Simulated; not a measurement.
# Ni3Ga3Ti3, a composed functional +U: a self-consistent calculation at fixed positions

Program: an electronic-structure code (development build), plane waves with its own PAW datasets. The cell matches entry 1522447 of the Crystallography Open Database, at 1.008 times its volume per atom.

## Input

Lengths are in Å, energies in eV and positions fractional. Keys for the starting density, mixing and convergence are left out.

```yaml
crystal:
  lattice:
    - [6.81707369, 0.0, 0.0]
    - [-3.40853684, 5.9037583, 0.0]
    - [0.0, 0.0, 3.1758859]
  atoms:
    - { symbol: Ni, position: [0.0, 0.0, 0.5] }
    - { symbol: Ni, position: [0.3333, 0.6667, 0.0] }
    - { symbol: Ni, position: [0.6667, 0.3333, 0.0] }
    - { symbol: Ga, position: [0.273, 0.0, 0.0] }
    - { symbol: Ga, position: [0.727, 0.727, 0.0] }
    - { symbol: Ga, position: [0.0, 0.273, 0.0] }
    - { symbol: Ti, position: [0.615, 0.0, 0.5] }
    - { symbol: Ti, position: [0.385, 0.385, 0.5] }
    - { symbol: Ti, position: [0.0, 0.615, 0.5] }
kpoints:
  mp_grid: { grid: [3, 3, 6], shift: [0.0, 0.0, 0.5] }
magnetization:
  spin_polarized: false
scf:
  occupations: { method: fermi_dirac }
  lower_state_search: "off"
hamiltonian:
  pseudopotentials: { kind: paw }
  xc: { exchange: rpbe, correlation: lda }
  hubbard: { projectors: atomic, sites: [{ species: Ni, l: d, u_eff: 6.62 }] }
basis:
  ecutwfc: 420
```

## Result

- Free energy: -36672.5551 eV per cell, -4074.7283 eV per atom (its zero depends on the PAW datasets)
- Energy extrapolated to zero smearing: -36672.4609 eV per cell
- Valence electrons: 129
- k-points at the start of the run: 12
- Spin: not polarised

Electrons near each atom are the smooth valence density's integral over a sphere (radii in Å: Ni 1.38, Ga 1.40, Ti 1.40). The spheres may overlap, only waves up to 11 Å⁻¹ are summed, and the values aren't ionic charges.

| Atom | Electrons |
|---|---|
| Ni 1 | 18.23 |
| Ni 2 | 18.04 |
| Ni 3 | 18.04 |
| Ga 4 | 12.44 |
| Ga 5 | 12.44 |
| Ga 6 | 12.44 |
| Ti 7 | 10.84 |
| Ti 8 | 10.84 |
| Ti 9 | 10.84 |

Eigenvalues of the Hubbard occupation matrices (for one spin):

- Ni 1 3d: 0.92 0.92 0.93 0.93 0.97
- Ni 2 3d: 0.93 0.93 0.93 0.94 0.94
- Ni 3 3d: 0.93 0.93 0.93 0.94 0.94

Long-wave Fourier components of the smooth valence density, as its integral over the cell times exp(-iG·r), in electrons:

| h k l | d, Å | Re | Im |
|---|---|---|---|
| 1 -1 0 | 5.904 | 3.11 | 0.00 |
| 1 0 0 | 5.904 | 3.13 | 0.00 |
| 0 1 0 | 5.904 | 3.13 | 0.00 |
| 2 -1 0 | 3.409 | 20.5 | 3.47 |
| 1 -2 0 | 3.409 | 20.5 | -3.47 |
| 1 1 0 | 3.409 | 20.5 | -3.47 |
| 0 0 1 | 3.176 | 19.6 | 0.00 |
| 2 -2 0 | 2.952 | 0.69 | 0.00 |
| 2 0 0 | 2.952 | 0.66 | 0.00 |
| 0 2 0 | 2.952 | 0.66 | 0.00 |
| 1 -1 1 | 2.797 | -17.0 | 0.00 |
| 1 -1 -1 | 2.797 | -17.0 | 0.00 |
| 0 1 1 | 2.797 | -17.0 | 0.00 |
| 0 1 -1 | 2.797 | -17.0 | 0.00 |

This state isn't known to be the ground state.
